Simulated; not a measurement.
# Mn2Sb4, PBE: a self-consistent calculation at fixed positions

Program: an electronic-structure code (development build), plane waves with its own PAW datasets. The cell is a known structure type with other elements put in, then strained and with its atoms displaced. It was generated, and needn't be a real material.

## Input

Lengths are in Å, energies in eV and positions fractional. Keys for the starting density, mixing and convergence are left out.

```yaml
crystal:
  lattice:
    - [6.155228, -0.021312, 0.026961]
    - [-0.023887, 6.74567, 0.00317]
    - [0.014779, 0.00155, 3.279602]
  atoms:
    - { symbol: Mn, position: [0.003494, 0.042154, 0.024236] }
    - { symbol: Mn, position: [0.468901, 0.52737, 0.453829] }
    - { symbol: Sb, position: [0.165412, 0.321059, 0.036939] }
    - { symbol: Sb, position: [0.848682, 0.642645, 0.001761] }
    - { symbol: Sb, position: [0.70702, 0.134845, 0.483262] }
    - { symbol: Sb, position: [0.318656, 0.85087, 0.461454] }
kpoints:
  mp_grid: { grid: [3, 3, 6], shift: [0.0, 0.5, 0.0] }
magnetization:
  spin_polarized: false
scf:
  occupations: { method: fermi_dirac }
  lower_state_search: "off"
hamiltonian:
  pseudopotentials: { kind: paw }
  xc: pbe
basis:
  ecutwfc: 420
```

## Result

- Free energy: -33732.5700 eV per cell, -5622.0950 eV per atom (its zero depends on the PAW datasets)
- Energy extrapolated to zero smearing: -33732.4281 eV per cell
- Valence electrons: 90
- k-points at the start of the run: 28
- Spin: not polarised

Electrons near each atom are the smooth valence density's integral over a sphere (radii in Å: Mn 1.40, Sb 1.40). The spheres may overlap, only waves up to 11 Å⁻¹ are summed, and the values aren't ionic charges.

| Atom | Electrons |
|---|---|
| Mn 1 | 15.06 |
| Mn 2 | 14.37 |
| Sb 3 | 13.40 |
| Sb 4 | 13.01 |
| Sb 5 | 13.14 |
| Sb 6 | 13.14 |

Long-wave Fourier components of the smooth valence density, as its integral over the cell times exp(-iG·r), in electrons:

| h k l | d, Å | Re | Im |
|---|---|---|---|
| 0 1 0 | 6.745 | 2.36 | -2.13 |
| 1 0 0 | 6.155 | 5.48 | -2.85 |
| 1 -1 0 | 4.563 | 12.0 | 8.86 |
| 1 1 0 | 4.531 | 13.6 | -5.32 |
| 0 2 0 | 3.373 | 7.76 | -11.8 |
| 0 0 1 | 3.280 | 0.53 | -10.4 |
| 2 0 0 | 3.078 | -0.61 | 6.45 |
| 1 -2 0 | 2.967 | -31.0 | 6.96 |
| 0 1 1 | 2.951 | -0.94 | -5.15 |
| 1 2 0 | 2.949 | 24.7 | -2.12 |
| 0 1 -1 | 2.948 | 0.34 | -6.08 |
| 1 0 1 | 2.905 | 31.6 | 2.17 |
| 1 0 -1 | 2.884 | 37.9 | -0.51 |
| 2 -1 0 | 2.807 | 18.0 | -6.51 |

This state isn't known to be the ground state.
